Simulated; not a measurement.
# InPd2Er, PBE: a self-consistent calculation at fixed positions

Program: an electronic-structure code (development build), plane waves with its own PAW datasets. The cell is strained, with displaced atoms. It was generated, and needn't be a real material.

## Input

Lengths are in Å, energies in eV and positions fractional. Keys for the starting density, mixing and convergence are left out.

```yaml
crystal:
  lattice:
    - [-0.091412, 3.21607, 3.405661]
    - [3.20192, -0.15165, 3.465899]
    - [3.062531, 3.136918, -0.012261]
  atoms:
    - { symbol: In, position: [0.007177, 0.025279, 0.997345] }
    - { symbol: Pd, position: [0.196325, 0.260862, 0.30032] }
    - { symbol: Pd, position: [0.759903, 0.738183, 0.745621] }
    - { symbol: Er, position: [0.511361, 0.515182, 0.501251] }
kpoints:
  mp_grid: { grid: [5, 5, 5], shift: [0.0, 0.5, 0.5] }
magnetization:
  spin_polarized: false
scf:
  occupations: { method: fermi_dirac }
  lower_state_search: "off"
hamiltonian:
  pseudopotentials: { kind: paw }
  xc: pbe
basis:
  ecutwfc: 420
```

## Result

- Free energy: -31631.8362 eV per cell, -7907.9591 eV per atom (its zero depends on the PAW datasets)
- Energy extrapolated to zero smearing: -31631.5339 eV per cell
- Valence electrons: 71
- k-points at the start of the run: 63
- Spin: not polarised

Electrons near each atom are the smooth valence density's integral over a sphere (radii in Å: In 1.40, Pd 1.40, Er 1.40). The spheres may overlap, only waves up to 11 Å⁻¹ are summed, and the values aren't ionic charges.

| Atom | Electrons |
|---|---|
| In 1 | 11.68 |
| Pd 2 | 17.46 |
| Pd 3 | 17.42 |
| Er 4 | 20.25 |

Long-wave Fourier components of the smooth valence density, as its integral over the cell times exp(-iG·r), in electrons:

| h k l | d, Å | Re | Im |
|---|---|---|---|
| 0 1 0 | 3.932 | -9.67 | 0.14 |
| 1 0 0 | 3.841 | -2.16 | 1.54 |
| 0 0 1 | 3.705 | -12.1 | 0.94 |
| 1 1 1 | 3.689 | -6.25 | 1.20 |
| 1 1 0 | 3.441 | -1.43 | -7.95 |
| 1 0 1 | 3.245 | -1.45 | -1.27 |
| 0 1 1 | 3.172 | -0.56 | 0.66 |
| 0 1 -1 | 2.386 | 36.4 | 0.64 |
| 1 -1 0 | 2.354 | 35.5 | 3.33 |
| 1 2 1 | 2.348 | 35.3 | -5.19 |
| 2 1 1 | 2.337 | 35.1 | -1.83 |
| 1 0 -1 | 2.317 | 33.7 | 3.58 |
| 1 1 2 | 2.191 | 32.6 | -5.38 |
| 1 2 0 | 2.083 | -6.60 | 0.87 |

This state isn't known to be the ground state.
